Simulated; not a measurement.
# Ni2Si2U, PBEsol: a self-consistent calculation at fixed positions

Program: an electronic-structure code (development build), plane waves with its own PAW datasets. The cell is a known structure type with other elements put in, at an estimated volume. It was generated, and needn't be a real material.

## Input

Lengths are in Å, energies in eV and positions fractional. Keys for the starting density, mixing and convergence are left out.

```yaml
crystal:
  lattice:
    - [0.0, 4.108896, 0.0]
    - [4.108896, 0.0, 0.0]
    - [2.054448, 2.054448, -4.771352]
  atoms:
    - { symbol: Ni, position: [0.75, 0.25, 0.5] }
    - { symbol: Ni, position: [0.25, 0.75, 0.5] }
    - { symbol: Si, position: [0.371, 0.371, 0.258] }
    - { symbol: Si, position: [0.629, 0.629, 0.742] }
    - { symbol: U, position: [0.0, 0.0, 0.0] }
kpoints:
  mp_grid: { grid: [5, 5, 4], shift: [0.0, 0.0, 0.5] }
magnetization:
  spin_polarized: false
scf:
  occupations: { method: fermi_dirac, width: 0.0524 }
  lower_state_search: "off"
hamiltonian:
  pseudopotentials: { kind: paw }
  xc: pbesol
basis:
  ecutwfc: 420
```

## Result

- Free energy: -26761.4807 eV per cell, -5352.2961 eV per atom (its zero depends on the PAW datasets)
- Energy extrapolated to zero smearing: -26761.4338 eV per cell
- Valence electrons: 58
- k-points at the start of the run: 30
- Spin: not polarised

Electrons near each atom are the smooth valence density's integral over a sphere (radii in Å: Ni 1.38, Si 1.40, U 1.40). The spheres may overlap, only waves up to 11 Å⁻¹ are summed, and the values aren't ionic charges.

| Atom | Electrons |
|---|---|
| Ni 1 | 17.87 |
| Ni 2 | 17.87 |
| Si 3 | 3.59 |
| Si 4 | 3.59 |
| U 5 | 10.77 |

Long-wave Fourier components of the smooth valence density, as the integral over the cell of the density times exp(-iG·r), in electrons:

| h k l | d, Å | Re | Im |
|---|---|---|---|
| 0 0 1 | 4.771 | -22.8 | 0.00 |
| 0 1 0 | 3.774 | 4.96 | 0.00 |
| 0 1 1 | 3.774 | 4.96 | 0.00 |
| 1 0 0 | 3.774 | 4.96 | 0.00 |
| 1 0 1 | 3.774 | 4.96 | 0.00 |
| 1 1 1 | 2.905 | -19.9 | 0.00 |
| 1 -1 0 | 2.905 | -19.9 | 0.00 |
| 0 1 2 | 2.515 | 4.63 | 0.00 |
| 0 1 -1 | 2.515 | 4.63 | 0.00 |
| 1 0 2 | 2.515 | 4.63 | 0.00 |
| 1 0 -1 | 2.515 | 4.63 | 0.00 |
| 1 1 0 | 2.482 | 28.1 | 0.00 |
| 1 1 2 | 2.482 | 28.1 | 0.00 |
| 1 -1 1 | 2.482 | 28.1 | 0.00 |

This state isn't known to be the ground state. Spin polarisation was switched off, and a magnetic state may lie much lower.
